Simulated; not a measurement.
# O4Te2Bi2Ba2, r2SCAN: a self-consistent calculation at fixed positions

Program: an electronic-structure code (development build), plane waves with its own PAW datasets. The cell is a slab in vacuum. It was generated, and needn't be a real material.

## Input

Lengths are in Å, energies in eV and positions fractional. Keys for the starting density, mixing and convergence are left out.

```yaml
crystal:
  lattice:
    - [7.781929, 0.0, 0.0]
    - [0.158491, 5.585604, 0.0]
    - [0.0, 0.0, 15.24421]
  atoms:
    - { symbol: O, position: [0.249556, 0.966265, 0.27747] }
    - { symbol: O, position: [0.08862, 0.471088, 0.091158] }
    - { symbol: O, position: [0.073685, 0.989727, 0.09555] }
    - { symbol: O, position: [0.256746, 0.464989, 0.279135] }
    - { symbol: Te, position: [0.587386, 0.728066, 0.092791] }
    - { symbol: Te, position: [0.75374, 0.207583, 0.275739] }
    - { symbol: Bi, position: [0.061745, 0.726543, 0.212547] }
    - { symbol: Bi, position: [0.278359, 0.228293, 0.156038] }
    - { symbol: Ba, position: [0.501273, 0.711419, 0.330394] }
    - { symbol: Ba, position: [0.833544, 0.256191, 0.034971] }
kpoints:
  mp_grid: { grid: [3, 3, 1], shift: [0.5, 0.0, 0.0] }
magnetization:
  spin_polarized: false
scf:
  occupations: { method: fermi_dirac }
  lower_state_search: "off"
hamiltonian:
  pseudopotentials: { kind: paw }
  xc: r2scan
basis:
  ecutwfc: 500
```

## Result

- Free energy: -53016.3635 eV per cell, -5301.6363 eV per atom (its zero depends on the PAW datasets)
- Energy extrapolated to zero smearing: -53016.2081 eV per cell
- Valence electrons: 106
- k-points at the start of the run: 5
- Spin: not polarised

Electrons near each atom are the smooth valence density's integral over a sphere (radii in Å: O 0.95, Te 1.40, Bi 1.40, Ba 1.40). The spheres may overlap, only waves up to 11 Å⁻¹ are summed, and the values aren't ionic charges.

| Atom | Electrons |
|---|---|
| O 1 | 5.58 |
| O 2 | 5.61 |
| O 3 | 5.58 |
| O 4 | 5.58 |
| Te 5 | 14.05 |
| Te 6 | 14.03 |
| Bi 7 | 12.63 |
| Bi 8 | 12.65 |
| Ba 9 | 7.37 |
| Ba 10 | 7.37 |

Long-wave Fourier components of the smooth valence density, as its integral over the cell times exp(-iG·r), in electrons:

| h k l | d, Å | Re | Im |
|---|---|---|---|
| 0 0 1 | 15.244 | 34.6 | -79.2 |
| 1 0 0 | 7.779 | 3.79 | -6.27 |
| 0 0 2 | 7.622 | -28.4 | -30.4 |
| 1 0 1 | 6.929 | -2.86 | -3.24 |
| 1 0 -1 | 6.929 | 17.1 | 2.33 |
| 0 1 0 | 5.586 | -0.20 | -0.55 |
| 1 0 2 | 5.444 | -11.9 | 3.31 |
| 1 0 -2 | 5.444 | 6.22 | 20.9 |
| 0 1 1 | 5.245 | -1.22 | -1.31 |
| 0 1 -1 | 5.245 | -0.95 | 0.42 |
| 0 0 3 | 5.081 | 0.79 | -0.01 |
| 1 1 0 | 4.599 | 5.39 | -6.44 |
| 0 1 2 | 4.505 | -0.36 | 2.87 |
| 0 1 -2 | 4.505 | -4.92 | 1.63 |

This state isn't known to be the ground state.
